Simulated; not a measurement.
# Na2MgC2O6, PBE: a self-consistent calculation at fixed positions

Program: an electronic-structure code (development build), plane waves with its own PAW datasets. The cell is disordered. It was generated, and needn't be a real material.

## Input

Lengths are in Å, energies in eV and positions fractional. Keys for the starting density, mixing and convergence are left out.

```yaml
crystal:
  lattice:
    - [4.695355, -0.022155, -0.309431]
    - [-0.004093, 5.080761, 0.167047]
    - [0.064692, -0.095224, 4.863788]
  atoms:
    - { symbol: Na, position: [0.796699, 0.648872, 0.902274] }
    - { symbol: Na, position: [0.986008, 0.14616, 0.207473] }
    - { symbol: Mg, position: [0.379726, 0.181537, 0.682113] }
    - { symbol: C, position: [0.304042, 0.840938, 0.985434] }
    - { symbol: C, position: [0.236467, 0.554804, 0.343549] }
    - { symbol: O, position: [0.488186, 0.041231, 0.241901] }
    - { symbol: O, position: [0.483844, 0.79387, 0.491604] }
    - { symbol: O, position: [0.847914, 0.245281, 0.661423] }
    - { symbol: O, position: [0.461677, 0.358726, 0.106983] }
    - { symbol: O, position: [0.84212, 0.743529, 0.422969] }
    - { symbol: O, position: [0.277593, 0.60809, 0.709118] }
kpoints:
  mp_grid: { grid: [4, 4, 4], shift: [0.0, 0.0, 0.0] }
magnetization:
  spin_polarized: false
scf:
  occupations: { method: fermi_dirac }
  lower_state_search: "off"
hamiltonian:
  pseudopotentials: { kind: paw }
  xc: pbe
basis:
  ecutwfc: 420
```

## Result

- Free energy: -8781.6144 eV per cell, -798.3286 eV per atom (its zero depends on the PAW datasets)
- Energy extrapolated to zero smearing: -8781.5136 eV per cell
- Valence electrons: 72
- k-points at the start of the run: 36
- Spin: not polarised

Electrons near each atom are the smooth valence density's integral over a sphere (radii in Å: Na 1.40, Mg 1.40, C 1.06, O 0.95). The spheres may overlap, only waves up to 11 Å⁻¹ are summed, and the values aren't ionic charges.

| Atom | Electrons |
|---|---|
| Na 1 | 8.42 |
| Na 2 | 8.47 |
| Mg 3 | 9.05 |
| C 4 | 3.32 |
| C 5 | 3.23 |
| O 6 | 5.49 |
| O 7 | 5.47 |
| O 8 | 5.44 |
| O 9 | 5.44 |
| O 10 | 5.35 |
| O 11 | 5.50 |

Long-wave Fourier components of the smooth valence density, as the integral over the cell of the density times exp(-iG·r), in electrons:

| h k l | d, Å | Re | Im |
|---|---|---|---|
| 0 1 0 | 5.083 | 1.36 | -1.12 |
| 0 0 1 | 4.858 | -3.39 | 0.79 |
| 1 0 0 | 4.699 | -7.10 | -1.94 |
| 0 1 1 | 3.535 | -4.98 | -9.79 |
| 0 1 -1 | 3.490 | -1.56 | 5.56 |
| 1 0 -1 | 3.469 | 0.42 | 4.42 |
| 1 -1 0 | 3.462 | 2.26 | -1.11 |
| 1 1 0 | 3.438 | -6.46 | -0.92 |
| 1 0 1 | 3.293 | 3.47 | -0.94 |
| 1 -1 -1 | 2.885 | -1.22 | -4.51 |
| 1 1 -1 | 2.846 | 2.93 | 1.99 |
| 1 1 1 | 2.768 | 1.44 | -4.30 |
| 1 -1 1 | 2.759 | 11.1 | -10.5 |
| 0 2 0 | 2.542 | -14.5 | -16.6 |

This state isn't known to be the ground state.
